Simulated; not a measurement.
# O6Cd2Sn2, PBE: a self-consistent calculation at fixed positions

Program: an electronic-structure code (development build), plane waves with its own PAW datasets. The cell is a known structure type with other elements put in, at an estimated volume. It was generated, and needn't be a real material.

## Input

Lengths are in Å, energies in eV and positions fractional. Keys for the starting density, mixing and convergence are left out.

```yaml
crystal:
  lattice:
    - [2.693586, 4.665428, 0.0]
    - [-2.693586, 4.665428, 0.0]
    - [0.0, -3.110282, 5.258833]
  atoms:
    - { symbol: O, position: [0.5621, 0.9638, 0.7149] }
    - { symbol: O, position: [0.189, 0.5621, 0.7149] }
    - { symbol: O, position: [0.9638, 0.189, 0.7149] }
    - { symbol: O, position: [0.4379, 0.0362, 0.2851] }
    - { symbol: O, position: [0.811, 0.4379, 0.2851] }
    - { symbol: O, position: [0.0362, 0.811, 0.2851] }
    - { symbol: Cd, position: [0.36694, 0.36694, 0.10082] }
    - { symbol: Cd, position: [0.63306, 0.63306, 0.89918] }
    - { symbol: Sn, position: [0.15927, 0.15927, 0.47781] }
    - { symbol: Sn, position: [0.84073, 0.84073, 0.52219] }
kpoints:
  mp_grid: { grid: [4, 4, 4], shift: [0.0, 0.0, 0.5] }
magnetization:
  spin_polarized: false
scf:
  occupations: { method: fermi_dirac }
  lower_state_search: "off"
hamiltonian:
  pseudopotentials: { kind: paw }
  xc: pbe
basis:
  ecutwfc: 420
```

## Result

- Free energy: -31960.2759 eV per cell, -3196.0276 eV per atom (its zero depends on the PAW datasets)
- Energy extrapolated to zero smearing: -31960.2758 eV per cell
- Valence electrons: 104
- k-points at the start of the run: 12
- Spin: not polarised

Electrons near each atom are the smooth valence density's integral over a sphere (radii in Å: O 0.95, Cd 1.40, Sn 1.40). The spheres may overlap, only waves up to 11 Å⁻¹ are summed, and the values aren't ionic charges.

| Atom | Electrons |
|---|---|
| O 1 | 5.74 |
| O 2 | 5.74 |
| O 3 | 5.74 |
| O 4 | 5.74 |
| O 5 | 5.74 |
| O 6 | 5.74 |
| Cd 7 | 18.55 |
| Cd 8 | 18.55 |
| Sn 9 | 13.07 |
| Sn 10 | 13.07 |

Long-wave Fourier components of the smooth valence density, as its integral over the cell times exp(-iG·r), in electrons:

| h k l | d, Å | Re | Im |
|---|---|---|---|
| 0 0 1 | 5.259 | -1.75 | 0.00 |
| 0 1 0 | 4.474 | -6.07 | 0.00 |
| 1 1 -1 | 4.474 | -6.07 | 0.00 |
| 1 0 0 | 4.474 | -6.07 | 0.00 |
| 0 1 -1 | 4.016 | -15.6 | 0.00 |
| 1 1 0 | 4.016 | -15.6 | 0.00 |
| 1 0 -1 | 4.016 | -15.6 | 0.00 |
| 0 1 1 | 3.012 | -34.9 | 0.00 |
| 1 0 1 | 3.012 | -34.9 | 0.00 |
| 1 1 -2 | 3.012 | -34.9 | 0.00 |
| 1 2 -1 | 2.694 | 28.3 | 0.00 |
| 1 -1 0 | 2.694 | 28.3 | 0.00 |
| 2 1 -1 | 2.694 | 28.3 | 0.00 |
| 0 0 2 | 2.629 | -1.02 | 0.00 |

This state isn't known to be the ground state.
